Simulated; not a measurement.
# KNb4O6, r2SCAN: a self-consistent calculation at fixed positions

Program: an electronic-structure code (development build), plane waves with its own PAW datasets. The cell is strained, with displaced atoms. It was generated, and needn't be a real material.

## Input

Lengths are in Å, energies in eV and positions fractional. Keys for the starting density, mixing and convergence are left out.

```yaml
crystal:
  lattice:
    - [4.254951, 0.00677, -0.001809]
    - [0.00677, 4.253323, -0.002495]
    - [-0.003608, -0.004976, 8.490653]
  atoms:
    - { symbol: K, position: [0.98519, 0.998768, 0.970724] }
    - { symbol: Nb, position: [0.992619, 0.508181, 0.495005] }
    - { symbol: Nb, position: [0.491907, 0.023365, 0.504343] }
    - { symbol: Nb, position: [0.447901, 0.475116, 0.251087] }
    - { symbol: Nb, position: [0.523486, 0.417769, 0.79256] }
    - { symbol: O, position: [0.519242, 0.499779, 0.011244] }
    - { symbol: O, position: [0.483064, 0.981339, 0.233977] }
    - { symbol: O, position: [0.02757, 0.490245, 0.240387] }
    - { symbol: O, position: [0.500124, 0.009006, 0.735745] }
    - { symbol: O, position: [0.975091, 0.504463, 0.780017] }
    - { symbol: O, position: [0.021101, 0.015346, 0.508104] }
kpoints:
  mp_grid: { grid: [4, 4, 2], shift: [0.0, 0.0, 0.0] }
magnetization:
  spin_polarized: false
scf:
  occupations: { method: cold, width: 0.0105 }
  lower_state_search: "off"
hamiltonian:
  pseudopotentials: { kind: paw }
  xc: r2scan
basis:
  ecutwfc: 500
```

## Result

- Free energy: -23217.3176 eV per cell, -2110.6652 eV per atom (its zero depends on the PAW datasets)
- Energy extrapolated to zero smearing: -23217.3175 eV per cell
- Valence electrons: 97
- k-points at the start of the run: 20
- Spin: not polarised

Electrons near each atom are the smooth valence density's integral over a sphere (radii in Å: K 1.40, Nb 1.40, O 0.95). The spheres may overlap, only waves up to 11 Å⁻¹ are summed, and the values aren't ionic charges.

| Atom | Electrons |
|---|---|
| K 1 | 7.88 |
| Nb 2 | 11.41 |
| Nb 3 | 11.66 |
| Nb 4 | 11.83 |
| Nb 5 | 12.03 |
| O 6 | 5.78 |
| O 7 | 5.68 |
| O 8 | 5.82 |
| O 9 | 5.89 |
| O 10 | 5.71 |
| O 11 | 5.81 |

Long-wave Fourier components of the smooth valence density, as its integral over the cell times exp(-iG·r), in electrons:

| h k l | d, Å | Re | Im |
|---|---|---|---|
| 0 0 1 | 8.491 | -11.1 | 0.74 |
| 1 0 0 | 4.255 | -11.3 | -1.71 |
| 0 1 0 | 4.253 | -10.7 | -7.06 |
| 0 0 2 | 4.245 | -2.26 | 5.16 |
| 1 0 -1 | 3.805 | 1.45 | 1.12 |
| 0 1 -1 | 3.805 | -9.91 | -3.02 |
| 1 0 1 | 3.803 | -10.7 | 3.49 |
| 0 1 1 | 3.801 | -3.59 | 3.87 |
| 1 1 0 | 3.013 | -4.95 | 4.47 |
| 1 0 -2 | 3.007 | 17.7 | 0.13 |
| 0 1 -2 | 3.006 | 14.1 | 7.50 |
| 1 0 2 | 3.004 | 15.5 | 4.37 |
| 1 -1 0 | 3.003 | -5.04 | -5.29 |
| 0 1 2 | 3.003 | 17.2 | -2.03 |

This state isn't known to be the ground state.
